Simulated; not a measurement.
# F8Na2Au2, PBE: a self-consistent calculation at fixed positions

Program: an electronic-structure code (development build), plane waves with its own PAW datasets. The cell is strained, with displaced atoms. It was generated, and needn't be a real material.

## Input

Lengths are in Å, energies in eV and positions fractional. Keys for the starting density, mixing and convergence are left out.

```yaml
crystal:
  lattice:
    - [0.073686, 5.562301, 0.147274]
    - [5.813596, 0.073686, -0.17105]
    - [3.102711, 2.681034, -5.342209]
  atoms:
    - { symbol: F, position: [0.79313, 0.291171, 0.683453] }
    - { symbol: F, position: [0.333688, 0.471842, 0.729017] }
    - { symbol: F, position: [0.46444, 0.988985, 0.720887] }
    - { symbol: F, position: [0.945232, 0.838145, 0.743501] }
    - { symbol: F, position: [0.69977, 0.552271, 0.250806] }
    - { symbol: F, position: [0.171091, 0.669569, 0.281309] }
    - { symbol: F, position: [0.000327, 0.169846, 0.306458] }
    - { symbol: F, position: [0.537767, 0.999377, 0.26122] }
    - { symbol: Na, position: [0.220317, 0.23045, 0.517454] }
    - { symbol: Na, position: [0.782337, 0.710313, 0.465335] }
    - { symbol: Au, position: [0.516753, 0.993778, 0.008188] }
    - { symbol: Au, position: [0.069806, 0.503945, 0.973274] }
kpoints:
  mp_grid: { grid: [4, 4, 4], shift: [0.0, 0.0, 0.0] }
magnetization:
  spin_polarized: false
scf:
  occupations: { method: fermi_dirac }
  lower_state_search: "off"
hamiltonian:
  pseudopotentials: { kind: paw }
  xc: pbe
basis:
  ecutwfc: 420
```

## Result

- Free energy: -35733.6886 eV per cell, -2977.8074 eV per atom (its zero depends on the PAW datasets)
- Energy extrapolated to zero smearing: -35733.6859 eV per cell
- Valence electrons: 112
- k-points at the start of the run: 36
- Spin: not polarised

Electrons near each atom are the smooth valence density's integral over a sphere (radii in Å: F 0.96, Na 1.40, Au 1.40). The spheres may overlap, only waves up to 11 Å⁻¹ are summed, and the values aren't ionic charges.

| Atom | Electrons |
|---|---|
| F 1 | 6.67 |
| F 2 | 6.74 |
| F 3 | 6.64 |
| F 4 | 6.62 |
| F 5 | 6.60 |
| F 6 | 6.64 |
| F 7 | 6.63 |
| F 8 | 6.81 |
| Na 9 | 8.37 |
| Na 10 | 8.47 |
| Au 11 | 18.15 |
| Au 12 | 17.90 |

Long-wave Fourier components of the smooth valence density, as the integral over the cell of the density times exp(-iG·r), in electrons:

| h k l | d, Å | Re | Im |
|---|---|---|---|
| 0 0 1 | 5.318 | 6.77 | 0.76 |
| 0 1 1 | 5.229 | 6.17 | 3.56 |
| 1 0 0 | 5.035 | 1.17 | -1.57 |
| 0 1 0 | 4.970 | 1.18 | 1.51 |
| 1 0 1 | 4.820 | -1.47 | -4.93 |
| 1 1 1 | 4.071 | -27.7 | 12.9 |
| 1 -1 0 | 3.958 | -21.4 | 6.70 |
| 1 -1 -1 | 3.302 | -33.3 | 6.60 |
| 1 1 2 | 3.237 | -37.3 | -3.72 |
| 1 1 0 | 3.228 | -33.7 | 5.61 |
| 0 1 2 | 3.110 | -8.50 | -7.37 |
| 1 0 -1 | 3.063 | -9.33 | -4.14 |
| 1 -1 1 | 3.061 | -31.5 | 7.31 |
| 0 1 -1 | 2.947 | -4.49 | 4.27 |

This state isn't known to be the ground state.
